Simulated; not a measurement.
# Si2TbAu2, PBE: a self-consistent calculation at fixed positions

Program: an electronic-structure code (development build), plane waves with its own PAW datasets. The cell is a known structure type with other elements put in, then strained and with its atoms displaced. It was generated, and needn't be a real material.

## Input

Lengths are in Å, energies in eV and positions fractional. Keys for the starting density, mixing and convergence are left out.

```yaml
crystal:
  lattice:
    - [0.003786, 4.163912, -0.011122]
    - [4.174025, 0.003786, -0.005023]
    - [2.095345, 2.098108, -5.342825]
  atoms:
    - { symbol: Si, position: [0.385998, 0.361009, 0.239833] }
    - { symbol: Si, position: [0.600758, 0.549006, 0.804713] }
    - { symbol: Tb, position: [0.97252, 0.992155, 0.033259], spin: 6.0 }
    - { symbol: Au, position: [0.708229, 0.261889, 0.522129] }
    - { symbol: Au, position: [0.272425, 0.730296, 0.536619] }
kpoints:
  mp_grid: { grid: [5, 5, 4], shift: [0.5, 0.5, 0.0] }
magnetization:
  spin_polarized: true
scf:
  occupations: { method: fermi_dirac }
hamiltonian:
  pseudopotentials: { kind: paw }
  xc: pbe
basis:
  ecutwfc: 420
```

## Result

- Free energy: -37516.3573 eV per cell, -7503.2715 eV per atom (its zero depends on the PAW datasets)
- Energy extrapolated to zero smearing: -37516.2570 eV per cell
- Valence electrons: 65
- k-points at the start of the run: 51
- Spin: collinear
- Total spin moment of the cell: about 5.8 μB

Electrons near each atom are the smooth valence density's integral over a sphere (radii in Å: Si 1.40, Tb 1.40, Au 1.40). The spheres may overlap, only waves up to 11 Å⁻¹ are summed, and the values aren't ionic charges. The spin moments are the program's own, from other spheres that don't overlap.

| Atom | Electrons | Spin moment, μB |
|---|---|---|
| Si 1 | 3.59 | -0.01 |
| Si 2 | 3.73 | -0.01 |
| Tb 3 | 16.73 | 5.76 |
| Au 4 | 18.11 | 0.00 |
| Au 5 | 18.08 | 0.00 |

Long-wave Fourier components of the smooth valence density, as its integral over the cell times exp(-iG·r), in electrons:

| h k l | d, Å | Re | Im |
|---|---|---|---|
| 0 0 1 | 5.335 | -15.1 | 2.49 |
| 0 1 1 | 3.890 | 12.3 | -2.82 |
| 1 0 1 | 3.886 | 17.6 | -1.05 |
| 0 1 0 | 3.884 | 7.84 | -0.29 |
| 1 0 0 | 3.872 | 4.88 | 1.89 |
| 1 1 1 | 2.950 | -9.39 | 2.83 |
| 1 -1 0 | 2.945 | -8.80 | 0.09 |
| 1 0 2 | 2.712 | 5.08 | -0.86 |
| 0 1 2 | 2.710 | 10.5 | -3.77 |
| 0 1 -1 | 2.704 | 13.7 | 3.52 |
| 1 0 -1 | 2.697 | 13.6 | 4.84 |
| 0 0 2 | 2.667 | 27.6 | -11.4 |
| 1 1 2 | 2.588 | 29.1 | -7.54 |
| 1 -1 1 | 2.581 | 29.1 | -3.79 |

This state isn't known to be the ground state. An open f shell has many self-consistent states, and a run often ends in a higher one.
